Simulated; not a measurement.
# K2OsCl6, a composed functional: a self-consistent calculation at fixed positions

Program: an electronic-structure code (development build), plane waves with its own PAW datasets. The cell is strained, with displaced atoms. It was generated, and needn't be a real material.

## Input

Lengths are in Å, energies in eV and positions fractional. Keys for the starting density, mixing and convergence are left out.

```yaml
crystal:
  lattice:
    - [0.031098, 4.969919, 5.031539]
    - [4.982326, 0.025467, 5.03717]
    - [5.021044, 5.014267, -0.013251]
  atoms:
    - { symbol: K, position: [0.280845, 0.288552, 0.20758] }
    - { symbol: K, position: [0.748505, 0.739752, 0.770577] }
    - { symbol: Os, position: [0.99534, 0.996465, 0.040512] }
    - { symbol: Cl, position: [0.73781, 0.247355, 0.215254] }
    - { symbol: Cl, position: [0.202841, 0.744051, 0.253428] }
    - { symbol: Cl, position: [0.216833, 0.778149, 0.747769] }
    - { symbol: Cl, position: [0.741271, 0.2243, 0.781413] }
    - { symbol: Cl, position: [0.224682, 0.239136, 0.761281] }
    - { symbol: Cl, position: [0.740857, 0.780187, 0.220034] }
kpoints:
  mp_grid: { grid: [3, 3, 3], shift: [0.0, 0.5, 0.0] }
magnetization:
  spin_polarized: false
scf:
  occupations: { method: fermi_dirac }
  lower_state_search: "off"
hamiltonian:
  pseudopotentials: { kind: paw }
  xc: { exchange: { b88: 0.77, slater: 0.23 }, correlation: pbe }
basis:
  ecutwfc: 420
```

## Result

- Free energy: -20815.9010 eV per cell, -2312.8779 eV per atom (its zero depends on the PAW datasets)
- Energy extrapolated to zero smearing: -20815.7417 eV per cell
- Valence electrons: 76
- k-points at the start of the run: 14
- Spin: not polarised

Electrons near each atom are the smooth valence density's integral over a sphere (radii in Å: K 1.40, Os 1.40, Cl 1.28). The spheres may overlap, only waves up to 11 Å⁻¹ are summed, and the values aren't ionic charges.

| Atom | Electrons |
|---|---|
| K 1 | 7.80 |
| K 2 | 7.78 |
| Os 3 | 15.02 |
| Cl 4 | 6.36 |
| Cl 5 | 6.40 |
| Cl 6 | 6.15 |
| Cl 7 | 6.18 |
| Cl 8 | 6.20 |
| Cl 9 | 6.20 |

Long-wave Fourier components of the smooth valence density, as the integral over the cell of the density times exp(-iG·r), in electrons:

| h k l | d, Å | Re | Im |
|---|---|---|---|
| 0 0 1 | 5.813 | 19.6 | -2.82 |
| 1 1 1 | 5.793 | 17.7 | -1.88 |
| 0 1 0 | 5.753 | 14.5 | 0.35 |
| 1 0 0 | 5.744 | 14.6 | 1.00 |
| 1 1 0 | 5.041 | 10.1 | 6.24 |
| 0 1 1 | 4.986 | 9.66 | -3.18 |
| 1 0 1 | 4.979 | 9.26 | 1.40 |
| 0 1 -1 | 3.549 | 12.4 | -1.26 |
| 1 1 2 | 3.548 | 12.7 | -6.67 |
| 1 0 -1 | 3.547 | 12.0 | 2.90 |
| 1 2 1 | 3.542 | 12.6 | -3.16 |
| 2 1 1 | 3.536 | 13.2 | -6.08 |
| 1 -1 0 | 3.499 | 13.4 | -1.07 |
| 1 1 -1 | 3.042 | 2.83 | 3.97 |

This state isn't known to be the ground state.
